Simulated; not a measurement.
# Tl2Hg2Cl2O4, PBE: a self-consistent calculation at fixed positions

Program: an electronic-structure code (development build), plane waves with its own PAW datasets. The cell is a known structure type with other elements put in, then strained and with its atoms displaced. It was generated, and needn't be a real material.

## Input

Lengths are in Å, energies in eV and positions fractional. Keys for the starting density, mixing and convergence are left out.

```yaml
crystal:
  lattice:
    - [-5.71072, -0.009736, 0.103813]
    - [-0.009646, -5.393208, -0.080166]
    - [2.740745, 0.094201, 6.069077]
  atoms:
    - { symbol: Tl, position: [0.384291, 0.739048, 0.771143] }
    - { symbol: Tl, position: [0.610639, 0.249298, 0.238194] }
    - { symbol: Hg, position: [0.082706, 0.747255, 0.178315] }
    - { symbol: Hg, position: [0.906699, 0.260232, 0.816667] }
    - { symbol: Cl, position: [0.764825, 0.742634, 0.512687] }
    - { symbol: Cl, position: [0.249059, 0.243693, 0.503109] }
    - { symbol: O, position: [0.769701, 0.99286, 0.004279] }
    - { symbol: O, position: [0.235309, 0.501659, 0.98156] }
    - { symbol: O, position: [0.239331, 0.005975, 0.998391] }
    - { symbol: O, position: [0.757147, 0.48838, 0.002422] }
kpoints:
  mp_grid: { grid: [4, 4, 3], shift: [0.0, 0.5, 0.0] }
magnetization:
  spin_polarized: false
scf:
  occupations: { method: fermi_dirac }
  lower_state_search: "off"
hamiltonian:
  pseudopotentials: { kind: paw }
  xc: pbe
basis:
  ecutwfc: 420
```

## Result

- Free energy: -54935.2270 eV per cell, -5493.5227 eV per atom (its zero depends on the PAW datasets)
- Energy extrapolated to zero smearing: -54935.1338 eV per cell
- Valence electrons: 104
- k-points at the start of the run: 24
- Spin: not polarised

Electrons near each atom are the smooth valence density's integral over a sphere (radii in Å: Tl 1.40, Hg 1.40, Cl 1.28, O 0.95). The spheres may overlap, only waves up to 11 Å⁻¹ are summed, and the values aren't ionic charges.

| Atom | Electrons |
|---|---|
| Tl 1 | 11.04 |
| Tl 2 | 11.03 |
| Hg 3 | 18.51 |
| Hg 4 | 18.54 |
| Cl 5 | 6.09 |
| Cl 6 | 6.09 |
| O 7 | 5.47 |
| O 8 | 5.50 |
| O 9 | 5.46 |
| O 10 | 5.50 |

Long-wave Fourier components of the smooth valence density, as its integral over the cell times exp(-iG·r), in electrons:

| h k l | d, Å | Re | Im |
|---|---|---|---|
| 0 0 1 | 6.116 | 27.6 | 1.22 |
| 0 1 0 | 5.391 | -2.06 | -0.31 |
| 1 0 0 | 5.247 | 15.4 | 0.68 |
| 1 0 -1 | 5.101 | 13.8 | -0.20 |
| 0 1 -1 | 4.105 | -10.0 | 2.63 |
| 0 1 1 | 3.986 | 8.96 | -1.20 |
| 1 -1 0 | 3.777 | -17.5 | -1.55 |
| 1 1 0 | 3.744 | 16.7 | 0.72 |
| 1 1 -1 | 3.736 | -18.2 | -0.34 |
| 1 -1 -1 | 3.676 | 18.3 | 1.03 |
| 1 0 1 | 3.377 | 7.25 | -0.19 |
| 1 0 -2 | 3.261 | 4.95 | 0.71 |
| 0 0 2 | 3.058 | -5.18 | 0.33 |
| 1 -1 1 | 2.891 | -41.5 | -0.38 |

This state isn't known to be the ground state.
